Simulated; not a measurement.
# O2H2Li2, a composed functional: a self-consistent calculation at fixed positions

Program: an electronic-structure code (development build), plane waves with its own PAW datasets. The cell matches entry 9008958 of the Crystallography Open Database, at 1.044 times its volume per atom.

## Input

Lengths are in Å, energies in eV and positions fractional. Keys for the starting density, mixing and convergence are left out.

```yaml
crystal:
  lattice:
    - [3.597822, 0.0, 0.0]
    - [0.0, 3.597822, 0.0]
    - [0.0, 0.0, 4.397338]
  atoms:
    - { symbol: O, position: [0.0, 0.5, 0.1941] }
    - { symbol: O, position: [0.5, 0.0, 0.8059] }
    - { symbol: H, position: [0.0, 0.5, 0.4072] }
    - { symbol: H, position: [0.5, 0.0, 0.5928] }
    - { symbol: Li, position: [0.0, 0.0, 0.0] }
    - { symbol: Li, position: [0.5, 0.5, 0.0] }
kpoints:
  mp_grid: { grid: [3, 3, 3], shift: [0, 0, 0] }
magnetization:
  spin_polarized: false
scf:
  occupations: { method: fermi_dirac }
hamiltonian:
  pseudopotentials: { kind: paw }
  xc:
    exchange: pbe
    correlation: pbe
    exx: { coeff: 0.485, omega: 0.293 }
basis:
  ecutwfc: 420
```

## Result

The hybrid ran on the mesh above. Its free energy and density were then corrected to a 5×5×4 mesh, by adding the change that a PBE run showed between the two meshes.

- Free energy: -1580.1156 eV per cell, -263.3526 eV per atom (its zero depends on the PAW datasets)
- Valence electrons: 20
- k-points at the start of the run: 6
- Spin: not polarised

Electrons near each atom are the smooth valence density's integral over a sphere (radii in Å: O 0.95, H 0.66, Li 1.40). The spheres may overlap, only waves up to 11 Å⁻¹ are summed, and the values aren't ionic charges.

| Atom | Electrons |
|---|---|
| O 1 | 5.94 |
| O 2 | 5.94 |
| H 3 | 1.15 |
| H 4 | 1.15 |
| Li 5 | 3.54 |
| Li 6 | 3.54 |

Long-wave Fourier components of the smooth valence density, as its integral over the cell times exp(-iG·r), in electrons:

| h k l | d, Å | Re | Im |
|---|---|---|---|
| 0 0 1 | 4.397 | 7.19 | 0.00 |
| 0 1 1 | 2.785 | 0.00 | 8.88 |
| 0 1 -1 | 2.785 | 0.00 | -8.88 |
| 1 0 1 | 2.785 | 0.00 | -8.88 |
| 1 0 -1 | 2.785 | 0.00 | 8.88 |
| 1 1 0 | 2.544 | -5.45 | 0.00 |
| 1 -1 0 | 2.544 | -5.45 | 0.00 |
| 1 1 1 | 2.202 | 1.43 | 0.00 |
| 1 1 -1 | 2.202 | 1.43 | 0.00 |
| 1 -1 1 | 2.202 | 1.43 | 0.00 |
| 1 -1 -1 | 2.202 | 1.43 | 0.00 |
| 0 0 2 | 2.199 | -1.90 | 0.00 |
| 0 1 2 | 1.876 | 0.00 | 3.04 |
| 0 1 -2 | 1.876 | 0.00 | -3.04 |

This state isn't known to be the ground state.
